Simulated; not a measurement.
# Cd2Ti2O6, r2SCAN +U: a self-consistent calculation at fixed positions

Program: an electronic-structure code (development build), plane waves with its own PAW datasets. The cell matches entry 1010902 of the Crystallography Open Database, at 0.981 times its volume per atom.

## Input

Lengths are in Å, energies in eV and positions fractional. Keys for the starting density, mixing and convergence are left out.

```yaml
crystal:
  lattice:
    - [7.45328673, 0.0, 0.0]
    - [0.0, 3.72664336, 0.0]
    - [0.0, 0.0, 3.72664336]
  atoms:
    - { symbol: Cd, position: [0.0, 0.0, 0.0] }
    - { symbol: Cd, position: [0.5, 0.0, 0.0] }
    - { symbol: Ti, position: [0.25, 0.5, 0.5], spin: 1.0 }
    - { symbol: Ti, position: [0.75, 0.5, 0.5], spin: 1.0 }
    - { symbol: O, position: [0.0, 0.0, 0.5] }
    - { symbol: O, position: [0.5, 0.0, 0.5] }
    - { symbol: O, position: [0.25, 0.0, 0.0] }
    - { symbol: O, position: [0.75, 0.0, 0.0] }
    - { symbol: O, position: [0.0, 0.5, 0.0] }
    - { symbol: O, position: [0.5, 0.5, 0.0] }
kpoints:
  mp_grid: { grid: [3, 5, 5], shift: [0.0, 0.5, 0.5] }
magnetization:
  spin_polarized: true
scf:
  occupations: { method: fermi_dirac, width: 0.1343 }
hamiltonian:
  pseudopotentials: { kind: paw }
  xc: r2scan
  hubbard:
    projectors: all-electron-ortho-atomic
    sites: [{ species: Ti, l: d, u_eff: 2.91 }]
basis:
  ecutwfc: 500
```

## Result

- Free energy: -24940.1606 eV per cell, -2494.0161 eV per atom (its zero depends on the PAW datasets)
- Energy extrapolated to zero smearing: -24940.0626 eV per cell
- Valence electrons: 100
- k-points at the start of the run: 12
- Spin: collinear
- Total spin moment of the cell: about 3.5 μB

Electrons near each atom are the smooth valence density's integral over a sphere (radii in Å: Cd 1.40, Ti 1.40, O 0.95). The spheres may overlap, only waves up to 11 Å⁻¹ are summed, and the values aren't ionic charges. The spin moments are the program's own, from other spheres that don't overlap.

| Atom | Electrons | Spin moment, μB |
|---|---|---|
| Cd 1 | 20.96 | 0.00 |
| Cd 2 | 20.96 | 0.00 |
| Ti 3 | 10.32 | 1.56 |
| Ti 4 | 10.32 | 1.56 |
| O 5 | 5.87 | -0.01 |
| O 6 | 5.87 | -0.01 |
| O 7 | 5.87 | -0.02 |
| O 8 | 5.87 | -0.02 |
| O 9 | 5.87 | -0.01 |
| O 10 | 5.87 | -0.01 |

Long-wave Fourier components of the smooth valence density, as the integral over the cell of the density times exp(-iG·r), in electrons:

| h k l | d, Å | Re | Im |
|---|---|---|---|
| 2 0 0 | 3.727 | 23.5 | 0.00 |
| 0 0 1 | 3.727 | 23.5 | 0.00 |
| 0 1 0 | 3.727 | 23.5 | 0.00 |
| 2 0 1 | 2.635 | 29.0 | 0.00 |
| 2 0 -1 | 2.635 | 29.0 | 0.00 |
| 2 1 0 | 2.635 | 29.0 | 0.00 |
| 2 -1 0 | 2.635 | 29.0 | 0.00 |
| 0 1 1 | 2.635 | 29.0 | 0.00 |
| 0 1 -1 | 2.635 | 29.0 | 0.00 |
| 2 1 1 | 2.152 | -10.7 | 0.00 |
| 2 1 -1 | 2.152 | -10.7 | 0.00 |
| 2 -1 1 | 2.152 | -10.7 | 0.00 |
| 2 -1 -1 | 2.152 | -10.7 | 0.00 |
| 4 0 0 | 1.863 | 42.6 | 0.00 |

This state isn't known to be the ground state.
